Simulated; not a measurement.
# MgK2Cl6, r2SCAN: a self-consistent calculation at fixed positions

Program: an electronic-structure code (development build), plane waves with its own PAW datasets. The cell is a known structure type with other elements put in, then strained and with its atoms displaced. It was generated, and needn't be a real material.

## Input

Lengths are in Å, energies in eV and positions fractional. Keys for the starting density, mixing and convergence are left out.

```yaml
crystal:
  lattice:
    - [-0.021077, 7.129133, 0.058007]
    - [7.122483, -0.021077, -0.009143]
    - [3.557168, 3.513011, -5.049687]
  atoms:
    - { symbol: Mg, position: [0.002434, 0.000528, 0.995065] }
    - { symbol: K, position: [0.248375, 0.758233, 0.499889] }
    - { symbol: K, position: [0.749123, 0.256801, 0.502521] }
    - { symbol: Cl, position: [0.248792, 0.25181, 0.496755] }
    - { symbol: Cl, position: [0.746425, 0.752391, 0.496338] }
    - { symbol: Cl, position: [0.254725, 0.242034, 0.995014] }
    - { symbol: Cl, position: [0.245789, 0.748147, 0.999897] }
    - { symbol: Cl, position: [0.748927, 0.747796, 0.002717] }
    - { symbol: Cl, position: [0.747976, 0.249877, 0.993994] }
kpoints:
  mp_grid: { grid: [3, 3, 4], shift: [0.0, 0.0, 0.0] }
magnetization:
  spin_polarized: false
scf:
  occupations: { method: fermi_dirac }
  lower_state_search: "off"
hamiltonian:
  pseudopotentials: { kind: paw }
  xc: r2scan
basis:
  ecutwfc: 500
```

## Result

- Free energy: -11526.2329 eV per cell, -1280.6925 eV per atom (its zero depends on the PAW datasets)
- Energy extrapolated to zero smearing: -11526.0262 eV per cell
- Valence electrons: 70
- k-points at the start of the run: 19
- Spin: not polarised

Electrons near each atom are the smooth valence density's integral over a sphere (radii in Å: Mg 1.40, K 1.40, Cl 1.28). The spheres may overlap, only waves up to 11 Å⁻¹ are summed, and the values aren't ionic charges.

| Atom | Electrons |
|---|---|
| Mg 1 | 8.98 |
| K 2 | 7.77 |
| K 3 | 7.77 |
| Cl 4 | 6.11 |
| Cl 5 | 6.11 |
| Cl 6 | 6.12 |
| Cl 7 | 6.11 |
| Cl 8 | 6.11 |
| Cl 9 | 6.10 |

Long-wave Fourier components of the smooth valence density, as its integral over the cell times exp(-iG·r), in electrons:

| h k l | d, Å | Re | Im |
|---|---|---|---|
| 1 0 0 | 5.878 | 8.51 | -0.14 |
| 0 1 1 | 5.837 | 9.39 | 0.26 |
| 0 1 0 | 5.823 | 8.92 | -0.03 |
| 1 0 1 | 5.789 | 8.55 | 0.13 |
| 0 0 1 | 5.074 | 5.67 | 0.42 |
| 1 -1 0 | 5.053 | 5.68 | -1.19 |
| 1 1 1 | 5.024 | 5.68 | 1.22 |
| 1 -1 -1 | 3.604 | 10.4 | -0.05 |
| 1 1 0 | 3.587 | 10.4 | -0.57 |
| 2 0 1 | 3.564 | 10.4 | 0.17 |
| 0 2 1 | 3.561 | 10.4 | -1.92 |
| 1 -1 1 | 3.557 | 10.4 | -0.33 |
| 1 1 2 | 3.553 | 10.4 | -0.44 |
| 1 0 -1 | 3.075 | 7.06 | -0.33 |

This state isn't known to be the ground state.
